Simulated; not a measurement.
# O6Tl6F2C2, PBE: a self-consistent calculation at fixed positions

Program: an electronic-structure code (development build), plane waves with its own PAW datasets. The cell is strained, with displaced atoms. It was generated, and needn't be a real material.

## Input

Lengths are in Å, energies in eV and positions fractional. Keys for the starting density, mixing and convergence are left out.

```yaml
crystal:
  lattice:
    - [3.794509, 6.535143, -0.117107]
    - [-3.797041, 6.597574, -0.00827]
    - [-0.087954, -0.058605, 5.973501]
  atoms:
    - { symbol: O, position: [0.661571, 0.520482, 0.262676] }
    - { symbol: O, position: [0.318636, 0.522128, 0.74058] }
    - { symbol: O, position: [0.846532, 0.171647, 0.267052] }
    - { symbol: O, position: [0.174268, 0.819361, 0.735904] }
    - { symbol: O, position: [0.014059, 0.294243, 0.252661] }
    - { symbol: O, position: [0.996395, 0.706677, 0.740724] }
    - { symbol: Tl, position: [0.27094, 0.90244, 0.245258] }
    - { symbol: Tl, position: [0.755479, 0.099225, 0.762492] }
    - { symbol: Tl, position: [0.84146, 0.735515, 0.246278] }
    - { symbol: Tl, position: [0.16178, 0.250864, 0.740177] }
    - { symbol: F, position: [0.509669, 0.977806, 0.998819] }
    - { symbol: F, position: [0.518017, 0.987109, 0.500419] }
    - { symbol: C, position: [0.823252, 0.344154, 0.260777] }
    - { symbol: C, position: [0.168499, 0.661829, 0.78323] }
    - { symbol: Tl, position: [0.388735, 0.362202, 0.249514] }
    - { symbol: Tl, position: [0.586726, 0.653933, 0.762588] }
kpoints:
  mp_grid: { grid: [3, 3, 3], shift: [0.5, 0.5, 0.5] }
magnetization:
  spin_polarized: false
scf:
  occupations: { method: fermi_dirac }
  lower_state_search: "off"
hamiltonian:
  pseudopotentials: { kind: paw }
  xc: pbe
basis:
  ecutwfc: 420
```

## Result

- Free energy: -74183.1134 eV per cell, -4636.4446 eV per atom (its zero depends on the PAW datasets)
- Energy extrapolated to zero smearing: -74183.1129 eV per cell
- Valence electrons: 136
- k-points at the start of the run: 14
- Spin: not polarised

Electrons near each atom are the smooth valence density's integral over a sphere (radii in Å: O 0.95, Tl 1.40, F 0.96, C 1.06). The spheres may overlap, only waves up to 11 Å⁻¹ are summed, and the values aren't ionic charges.

| Atom | Electrons |
|---|---|
| O 1 | 5.90 |
| O 2 | 6.19 |
| O 3 | 6.00 |
| O 4 | 6.00 |
| O 5 | 5.91 |
| O 6 | 6.10 |
| Tl 7 | 11.14 |
| Tl 8 | 11.12 |
| Tl 9 | 11.14 |
| Tl 10 | 11.11 |
| F 11 | 6.64 |
| F 12 | 6.63 |
| C 13 | 6.15 |
| C 14 | 7.28 |
| Tl 15 | 11.11 |
| Tl 16 | 11.14 |

Long-wave Fourier components of the smooth valence density, as its integral over the cell times exp(-iG·r), in electrons:

| h k l | d, Å | Re | Im |
|---|---|---|---|
| 0 1 0 | 6.596 | 4.02 | 3.84 |
| 1 1 0 | 6.565 | -3.65 | -2.65 |
| 1 0 0 | 6.545 | -5.51 | -1.23 |
| 0 0 1 | 5.971 | -0.23 | -0.01 |
| 1 0 -1 | 4.490 | -10.2 | -0.17 |
| 0 1 1 | 4.461 | -9.23 | 3.29 |
| 1 1 -1 | 4.461 | 12.5 | -3.24 |
| 0 1 -1 | 4.393 | 10.2 | 0.49 |
| 1 1 1 | 4.375 | -12.8 | 3.08 |
| 1 0 1 | 4.337 | 7.70 | 0.92 |
| 1 2 0 | 3.806 | -4.88 | -2.63 |
| 1 -1 0 | 3.795 | -0.47 | 5.73 |
| 2 1 0 | 3.777 | 4.41 | 2.10 |
| 0 2 0 | 3.298 | -9.10 | -1.12 |

This state isn't known to be the ground state.
